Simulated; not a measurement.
# Li2SnZn, PBE with spin-orbit coupling: a self-consistent calculation at fixed positions

Program: an electronic-structure code (development build), plane waves with its own PAW datasets. The cell is strained, with displaced atoms. It was generated, and needn't be a real material.

## Input

Lengths are in Å, energies in eV and positions fractional. Keys for the starting density, mixing and convergence are left out.

```yaml
crystal:
  lattice:
    - [-0.090864, 3.456879, 3.327132]
    - [3.209202, 0.006572, 3.229696]
    - [3.172952, 3.323193, 0.042822]
  atoms:
    - { symbol: Li, position: [0.226239, 0.266044, 0.294878] }
    - { symbol: Li, position: [0.742835, 0.770184, 0.74913] }
    - { symbol: Sn, position: [0.980027, 0.995392, 0.993237] }
    - { symbol: Zn, position: [0.53243, 0.507755, 0.515973] }
kpoints:
  mp_grid: { grid: [5, 5, 5], shift: [0.0, 0.5, 0.5] }
magnetization:
  noncollinear: true
  spin_orbit: true
scf:
  occupations: { method: fermi_dirac }
hamiltonian:
  pseudopotentials: { kind: paw_fr }
  xc: pbe
basis:
  ecutwfc: 420
```

## Result

- Free energy: -9755.8034 eV per cell, -2438.9509 eV per atom (its zero depends on the PAW datasets)
- Energy extrapolated to zero smearing: -9755.7850 eV per cell
- Valence electrons: 32
- k-points at the start of the run: 63
- Spin: spinor wavefunctions, with every site's spin moment under 0.01 μB

Electrons near each atom are the smooth valence density's integral over a sphere (radii in Å: Li 1.40, Sn 1.40, Zn 1.40). The spheres may overlap, only waves up to 11 Å⁻¹ are summed, and the values aren't ionic charges.

| Atom | Electrons |
|---|---|
| Li 1 | 2.79 |
| Li 2 | 2.81 |
| Sn 3 | 12.27 |
| Zn 4 | 11.02 |

Long-wave Fourier components of the smooth valence density, as its integral over the cell times exp(-iG·r), in electrons:

| h k l | d, Å | Re | Im |
|---|---|---|---|
| 1 0 0 | 3.923 | 0.74 | 3.21 |
| 1 1 1 | 3.782 | 1.02 | 5.11 |
| 0 1 0 | 3.773 | 0.35 | 0.73 |
| 0 0 1 | 3.721 | -0.33 | 1.43 |
| 1 0 1 | 3.383 | 13.5 | -1.02 |
| 1 1 0 | 3.255 | 13.3 | -0.80 |
| 0 1 1 | 3.234 | 13.6 | 0.29 |
| 2 1 1 | 2.396 | 15.6 | -2.00 |
| 1 -1 0 | 2.383 | 16.7 | 0.17 |
| 1 0 -1 | 2.312 | 16.3 | 0.50 |
| 0 1 -1 | 2.298 | 16.3 | 0.35 |
| 1 1 2 | 2.295 | 15.3 | -2.54 |
| 1 2 1 | 2.276 | 15.5 | -2.22 |
| 2 0 1 | 2.074 | -0.38 | 4.78 |

This state isn't known to be the ground state.
